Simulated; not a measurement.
# LuPd, PBE0: a self-consistent calculation at fixed positions

Program: an electronic-structure code (development build), plane waves with its own PAW datasets. The cell is a known structure type with other elements put in, then strained and with its atoms displaced. It was generated, and needn't be a real material.

## Input

Lengths are in Å, energies in eV and positions fractional. Keys for the starting density, mixing and convergence are left out.

```yaml
crystal:
  lattice:
    - [3.345297, 0.12234, 0.014522]
    - [0.12234, 3.448574, -0.043011]
    - [0.014522, -0.043011, 3.274199]
  atoms:
    - { symbol: Lu, position: [0.014139, 0.956797, 0.00235] }
    - { symbol: Pd, position: [0.51565, 0.497541, 0.485702] }
kpoints:
  mp_grid: { grid: [3, 3, 3], shift: [0, 0, 0] }
magnetization:
  spin_polarized: false
scf:
  occupations: { method: fermi_dirac }
hamiltonian:
  pseudopotentials: { kind: paw }
  xc: pbe0
basis:
  ecutwfc: 420
```

## Result

The hybrid ran on the mesh above. Its free energy and density were then corrected to a 5×5×6 mesh, by adding the change that a PBE run showed between the two meshes.

- Free energy: -21706.3938 eV per cell, -10853.1969 eV per atom (its zero depends on the PAW datasets)
- Valence electrons: 43
- k-points at the start of the run: 14
- Spin: not polarised

Electrons near each atom are the smooth valence density's integral over a sphere (radii in Å: Lu 1.40, Pd 1.40). The spheres may overlap, only waves up to 11 Å⁻¹ are summed, and the values aren't ionic charges.

| Atom | Electrons |
|---|---|
| Lu 1 | 22.97 |
| Pd 2 | 17.50 |

Long-wave Fourier components of the smooth valence density, as its integral over the cell times exp(-iG·r), in electrons:

| h k l | d, Å | Re | Im |
|---|---|---|---|
| 0 1 0 | 3.441 | 4.91 | 4.78 |
| 1 0 0 | 3.339 | 5.49 | -0.37 |
| 0 0 1 | 3.273 | 5.55 | -1.39 |
| 1 1 0 | 2.487 | 24.6 | 1.94 |
| 0 1 -1 | 2.403 | 23.5 | 3.46 |
| 1 0 1 | 2.349 | 23.6 | -1.58 |
| 0 1 1 | 2.341 | 23.1 | 4.63 |
| 1 0 -1 | 2.326 | 23.3 | -2.76 |
| 1 -1 0 | 2.314 | 22.4 | -6.09 |
| 1 1 -1 | 1.991 | 5.18 | 3.71 |
| 1 1 1 | 1.970 | 5.11 | 2.02 |
| 1 -1 1 | 1.912 | 4.40 | -4.24 |
| 1 -1 -1 | 1.868 | 4.60 | -2.64 |
| 0 2 0 | 1.720 | 14.7 | 5.59 |

This state isn't known to be the ground state.
